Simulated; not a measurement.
# Si4Ni4Ce2, PBE: a self-consistent calculation at fixed positions

Program: an electronic-structure code (development build), plane waves with its own PAW datasets. The cell matches entry 1540265 of the Crystallography Open Database, at 1.025 times its volume per atom.

## Input

Lengths are in Å, energies in eV and positions fractional. Keys for the starting density, mixing and convergence are left out.

```yaml
crystal:
  lattice:
    - [0.0, 4.0680237, 0.0]
    - [2.03401185, -2.03401185, 4.82920286]
    - [-4.0680237, 0.0, 9.65840572]
  atoms:
    - { symbol: Si, position: [0.1855, 0.371, 0.1855] }
    - { symbol: Si, position: [0.6855, 0.371, 0.6855] }
    - { symbol: Si, position: [0.3145, 0.629, 0.3145] }
    - { symbol: Si, position: [0.8145, 0.629, 0.8145] }
    - { symbol: Ni, position: [0.125, 0.25, 0.625] }
    - { symbol: Ni, position: [0.625, 0.25, 0.125] }
    - { symbol: Ni, position: [0.375, 0.75, 0.875] }
    - { symbol: Ni, position: [0.875, 0.75, 0.375] }
    - { symbol: Ce, position: [0.0, 0.0, 0.0] }
    - { symbol: Ce, position: [0.5, 0.0, 0.5] }
kpoints:
  mp_grid: { grid: [5, 5, 3], shift: [0.0, 0.5, 0.5] }
magnetization:
  spin_polarized: true
scf:
  occupations: { method: fermi_dirac, width: 0.0141 }
hamiltonian:
  pseudopotentials: { kind: paw }
  xc: pbe
basis:
  ecutwfc: 420
```

## Result

- Free energy: -39061.3125 eV per cell, -3906.1313 eV per atom (its zero depends on the PAW datasets)
- Energy extrapolated to zero smearing: -39061.3089 eV per cell
- Valence electrons: 112
- k-points at the start of the run: 24
- Spin: collinear
- Total spin moment of the cell: about -0.1 μB

Electrons near each atom are the smooth valence density's integral over a sphere (radii in Å: Si 1.40, Ni 1.38, Ce 1.40). The spheres may overlap, only waves up to 11 Å⁻¹ are summed, and the values aren't ionic charges. The spin moments are the program's own, from other spheres that don't overlap.

| Atom | Electrons | Spin moment, μB |
|---|---|---|
| Si 1 | 3.61 | 0.00 |
| Si 2 | 3.61 | 0.00 |
| Si 3 | 3.61 | 0.00 |
| Si 4 | 3.61 | 0.00 |
| Ni 5 | 17.88 | 0.00 |
| Ni 6 | 17.88 | 0.00 |
| Ni 7 | 17.88 | 0.00 |
| Ni 8 | 17.88 | 0.00 |
| Ce 9 | 9.36 | -0.07 |
| Ce 10 | 9.36 | -0.07 |

Long-wave Fourier components of the smooth valence density, as its integral over the cell times exp(-iG·r), in electrons:

| h k l | d, Å | Re | Im |
|---|---|---|---|
| 0 1 2 | 4.829 | -48.5 | 0.00 |
| 0 0 2 | 3.749 | 7.59 | 0.00 |
| 0 1 0 | 3.749 | 7.59 | 0.00 |
| 1 0 1 | 3.749 | 7.59 | 0.00 |
| 1 -1 -1 | 3.749 | 7.59 | 0.00 |
| 1 0 -1 | 2.877 | -41.4 | 0.00 |
| 1 -1 1 | 2.877 | -41.4 | 0.00 |
| 0 1 4 | 2.525 | 8.04 | 0.00 |
| 0 2 2 | 2.525 | 8.04 | 0.00 |
| 1 1 3 | 2.525 | 8.04 | 0.00 |
| 1 -2 -3 | 2.525 | 8.04 | 0.00 |
| 1 0 3 | 2.471 | 54.7 | 0.00 |
| 1 -1 -3 | 2.471 | 54.7 | 0.00 |
| 1 1 1 | 2.471 | 54.7 | 0.00 |

This state isn't known to be the ground state. An open f shell has many self-consistent states, and a run often ends in a higher one.
